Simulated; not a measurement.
# HgO6As2, LDA: a self-consistent calculation at fixed positions

Program: an electronic-structure code (development build), plane waves with its own PAW datasets. The cell is a crystal's, with a point defect. It was generated, and needn't be a real material. It carries a charge of +2 e.

## Input

Lengths are in Å, energies in eV and positions fractional. Keys for the starting density, mixing and convergence are left out.

```yaml
crystal:
  lattice:
    - [4.881044, 0.044429, -0.020523]
    - [-2.402045, 4.292398, 0.026147]
    - [-0.021095, 0.018854, 5.097996]
  atoms:
    - { symbol: Hg, position: [0.012564, 0.001962, 0.998849] }
    - { symbol: O, position: [0.335586, 0.673675, 0.498164] }
    - { symbol: As, position: [0.667305, 0.329641, 0.501035] }
    - { symbol: O, position: [0.379741, 0.998731, 0.283513] }
    - { symbol: O, position: [0.004008, 0.385112, 0.292744] }
    - { symbol: O, position: [0.607615, 0.619986, 0.291649] }
    - { symbol: O, position: [0.000424, 0.611821, 0.711129] }
    - { symbol: O, position: [0.614106, 0.99677, 0.715969] }
    - { symbol: As, position: [0.389203, 0.390268, 0.703293] }
kpoints:
  mp_grid: { grid: [4, 4, 4], shift: [0.0, 0.0, 0.5] }
magnetization:
  spin_polarized: false
scf:
  occupations: { method: fermi_dirac }
  lower_state_search: "off"
hamiltonian:
  pseudopotentials: { kind: paw }
  xc: lda
total_charge: 2
basis:
  ecutwfc: 420
```

## Result

- Free energy: -26396.9865 eV per cell, -2932.9985 eV per atom (its zero depends on the PAW datasets)
- Energy extrapolated to zero smearing: -26396.9096 eV per cell
- Valence electrons: 84
- k-points at the start of the run: 32
- Spin: not polarised

Electrons near each atom are the smooth valence density's integral over a sphere (radii in Å: Hg 1.40, O 0.95, As 1.40). The spheres may overlap, only waves up to 11 Å⁻¹ are summed, and the values aren't ionic charges.

| Atom | Electrons |
|---|---|
| Hg 1 | 18.25 |
| O 2 | 5.31 |
| As 3 | 16.16 |
| O 4 | 5.34 |
| O 5 | 5.36 |
| O 6 | 5.38 |
| O 7 | 5.41 |
| O 8 | 5.41 |
| As 9 | 14.83 |

Long-wave Fourier components of the smooth valence density, as the integral over the cell of the density times exp(-iG·r), in electrons:

| h k l | d, Å | Re | Im |
|---|---|---|---|
| 0 0 1 | 5.098 | -11.1 | 7.00 |
| 0 1 0 | 4.314 | -2.79 | -10.2 |
| 1 0 0 | 4.281 | -3.32 | 0.10 |
| 1 -1 0 | 4.215 | 8.23 | -6.27 |
| 0 1 1 | 3.305 | 27.0 | 1.83 |
| 1 0 -1 | 3.284 | 20.0 | -1.03 |
| 0 1 -1 | 3.281 | 19.5 | 10.7 |
| 1 0 1 | 3.272 | 25.8 | -9.42 |
| 1 -1 -1 | 3.266 | 19.4 | -1.25 |
| 1 -1 1 | 3.231 | 19.7 | 9.54 |
| 0 0 2 | 2.549 | -0.99 | -2.81 |
| 1 1 0 | 2.498 | 13.5 | 3.86 |
| 1 -2 0 | 2.458 | 8.81 | 2.19 |
| 2 -1 0 | 2.440 | 7.76 | -4.86 |

This state isn't known to be the ground state.
